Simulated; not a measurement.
# GeI2, PBEsol: a self-consistent calculation at fixed positions

Program: an electronic-structure code (development build), plane waves with its own PAW datasets. The cell is strained, with displaced atoms. It was generated, and needn't be a real material.

## Input

Lengths are in Å, energies in eV and positions fractional. Keys for the starting density, mixing and convergence are left out.

```yaml
crystal:
  lattice:
    - [2.0041, 3.523106, -0.018752]
    - [-2.084991, 3.569808, 0.021658]
    - [-0.065458, 0.002719, 6.598318]
  atoms:
    - { symbol: Ge, position: [0.987966, 0.00167, 0.991453] }
    - { symbol: I, position: [0.330225, 0.335649, 0.261779] }
    - { symbol: I, position: [0.31487, 0.344659, 0.758657] }
kpoints:
  mp_grid: { grid: [5, 5, 3], shift: [0.0, 0.0, 0.0] }
magnetization:
  spin_polarized: false
scf:
  occupations: { method: fermi_dirac, width: 0.0102 }
  lower_state_search: "off"
hamiltonian:
  pseudopotentials: { kind: paw }
  xc: pbesol
basis:
  ecutwfc: 420
```

## Result

- Free energy: -19117.8616 eV per cell, -6372.6205 eV per atom (its zero depends on the PAW datasets)
- Energy extrapolated to zero smearing: -19117.8616 eV per cell
- Valence electrons: 48
- k-points at the start of the run: 38
- Spin: not polarised

Electrons near each atom are the smooth valence density's integral over a sphere (radii in Å: Ge 1.40, I 1.40). The spheres may overlap, only waves up to 11 Å⁻¹ are summed, and the values aren't ionic charges.

| Atom | Electrons |
|---|---|
| Ge 1 | 12.65 |
| I 2 | 15.12 |
| I 3 | 15.12 |

Long-wave Fourier components of the smooth valence density, as its integral over the cell times exp(-iG·r), in electrons:

| h k l | d, Å | Re | Im |
|---|---|---|---|
| 0 0 1 | 6.597 | 12.3 | 0.63 |
| 0 1 0 | 3.577 | -1.94 | -19.7 |
| 1 1 0 | 3.546 | -1.58 | 20.3 |
| 1 0 0 | 3.507 | 0.31 | -19.7 |
| 0 0 2 | 3.299 | -11.7 | 3.87 |
| 0 1 1 | 3.168 | 9.63 | 0.06 |
| 1 1 1 | 3.124 | 10.0 | 0.66 |
| 1 1 -1 | 3.123 | 9.67 | 0.34 |
| 0 1 -1 | 3.122 | 10.2 | 0.02 |
| 1 0 -1 | 3.118 | 9.49 | -0.59 |
| 1 0 1 | 3.075 | 10.2 | 2.24 |
| 0 1 2 | 2.446 | 19.0 | 13.5 |
| 1 0 -2 | 2.423 | 13.7 | 15.2 |
| 1 1 2 | 2.416 | 14.9 | -13.4 |

This state isn't known to be the ground state.
